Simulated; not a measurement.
# B2SmCo2, a composed functional: a self-consistent calculation at fixed positions

Program: an electronic-structure code (development build), plane waves with its own PAW datasets. The cell is a known structure type with other elements put in, at an estimated volume. It was generated, and needn't be a real material.

## Input

Lengths are in Å, energies in eV and positions fractional. Keys for the starting density, mixing and convergence are left out.

```yaml
crystal:
  lattice:
    - [0.0, 3.65093271, 0.0]
    - [3.65093271, 0.0, 0.0]
    - [1.82546635, 1.82546635, -4.7173759]
  atoms:
    - { symbol: B, position: [0.375, 0.375, 0.25] }
    - { symbol: B, position: [0.625, 0.625, 0.75] }
    - { symbol: Sm, position: [0.0, 0.0, 0.0] }
    - { symbol: Co, position: [0.75, 0.25, 0.5] }
    - { symbol: Co, position: [0.25, 0.75, 0.5] }
kpoints:
  mp_grid: { grid: [5, 5, 4], shift: [0.5, 0.5, 0.0] }
magnetization:
  spin_polarized: false
scf:
  occupations: { method: cold, width: 0.0339 }
  lower_state_search: "off"
hamiltonian:
  pseudopotentials: { kind: paw }
  xc:
    exchange: { pbe: { weight: 1.0, kappa: 0.829, mu: 0.267 } }
    correlation: lyp
basis:
  ecutwfc: 420
```

## Result

- Free energy: -18891.8874 eV per cell, -3778.3775 eV per atom (its zero depends on the PAW datasets)
- Energy extrapolated to zero smearing: -18891.8892 eV per cell
- Valence electrons: 56
- k-points at the start of the run: 33
- Spin: not polarised

Electrons near each atom are the smooth valence density's integral over a sphere (radii in Å: B 1.15, Sm 1.40, Co 1.39). The spheres may overlap, only waves up to 11 Å⁻¹ are summed, and the values aren't ionic charges.

| Atom | Electrons |
|---|---|
| B 1 | 2.75 |
| B 2 | 2.75 |
| Sm 3 | 13.77 |
| Co 4 | 17.07 |
| Co 5 | 17.07 |

Long-wave Fourier components of the smooth valence density, as its integral over the cell times exp(-iG·r), in electrons:

| h k l | d, Å | Re | Im |
|---|---|---|---|
| 0 0 1 | 4.717 | -17.8 | 0.00 |
| 0 1 0 | 3.405 | 7.36 | 0.00 |
| 0 1 1 | 3.405 | 7.36 | 0.00 |
| 1 0 0 | 3.405 | 7.36 | 0.00 |
| 1 0 1 | 3.405 | 7.36 | 0.00 |
| 1 -1 0 | 2.582 | -13.7 | 0.00 |
| 1 1 1 | 2.582 | -13.7 | 0.00 |
| 0 1 2 | 2.383 | 7.89 | 0.00 |
| 0 1 -1 | 2.383 | 7.89 | 0.00 |
| 1 0 2 | 2.383 | 7.89 | 0.00 |
| 1 0 -1 | 2.383 | 7.89 | 0.00 |
| 0 0 2 | 2.359 | 26.4 | 0.00 |
| 1 1 0 | 2.265 | 27.3 | 0.00 |
| 1 1 2 | 2.265 | 27.3 | 0.00 |

A later search on this cell and these settings reached a state 6.0 meV per atom lower, so the state above isn't the ground state.
